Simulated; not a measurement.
# CsHgCl3, PBEsol: a self-consistent calculation at fixed positions

Program: an electronic-structure code (development build), plane waves with its own PAW datasets. The cell is strained, with displaced atoms. It was generated, and needn't be a real material.

## Input

Lengths are in Å, energies in eV and positions fractional. Keys for the starting density, mixing and convergence are left out.

```yaml
crystal:
  lattice:
    - [5.381585, 0.0486, -0.01072]
    - [0.0486, 5.332069, 0.036093]
    - [-0.01072, 0.036093, 5.421402]
  atoms:
    - { symbol: Cs, position: [0.053978, 0.004376, 0.016913] }
    - { symbol: Hg, position: [0.520057, 0.476418, 0.491414] }
    - { symbol: Cl, position: [0.011566, 0.486423, 0.460245] }
    - { symbol: Cl, position: [0.549143, 0.016296, 0.497609] }
    - { symbol: Cl, position: [0.529876, 0.498675, 0.031971] }
kpoints:
  mp_grid: { grid: [4, 4, 4], shift: [0.0, 0.0, 0.5] }
magnetization:
  spin_polarized: false
scf:
  occupations: { method: fermi_dirac }
  lower_state_search: "off"
hamiltonian:
  pseudopotentials: { kind: paw }
  xc: pbesol
basis:
  ecutwfc: 420
```

## Result

- Free energy: -22441.9314 eV per cell, -4488.3863 eV per atom (its zero depends on the PAW datasets)
- Energy extrapolated to zero smearing: -22441.9243 eV per cell
- Valence electrons: 50
- k-points at the start of the run: 32
- Spin: not polarised

Electrons near each atom are the smooth valence density's integral over a sphere (radii in Å: Cs 1.40, Hg 1.40, Cl 1.28). The spheres may overlap, only waves up to 11 Å⁻¹ are summed, and the values aren't ionic charges.

| Atom | Electrons |
|---|---|
| Cs 1 | 6.67 |
| Hg 2 | 18.47 |
| Cl 3 | 6.16 |
| Cl 4 | 6.18 |
| Cl 5 | 6.18 |

Long-wave Fourier components of the smooth valence density, as its integral over the cell times exp(-iG·r), in electrons:

| h k l | d, Å | Re | Im |
|---|---|---|---|
| 0 0 1 | 5.421 | -16.4 | -4.23 |
| 1 0 0 | 5.381 | -16.3 | 2.47 |
| 0 1 0 | 5.331 | -16.3 | -3.77 |
| 1 0 -1 | 3.827 | 14.0 | -3.69 |
| 0 1 1 | 3.827 | 13.9 | 5.17 |
| 1 1 0 | 3.822 | 14.4 | -0.28 |
| 1 0 1 | 3.811 | 14.1 | -3.34 |
| 0 1 -1 | 3.776 | 14.3 | 0.56 |
| 1 -1 0 | 3.753 | 13.5 | -4.48 |
| 1 1 1 | 3.134 | 0.52 | -4.33 |
| 1 1 -1 | 3.114 | 0.91 | -2.73 |
| 1 -1 -1 | 3.104 | 1.64 | 1.25 |
| 1 -1 1 | 3.068 | 0.95 | -0.24 |
| 0 0 2 | 2.711 | 21.9 | 1.03 |

This state isn't known to be the ground state.
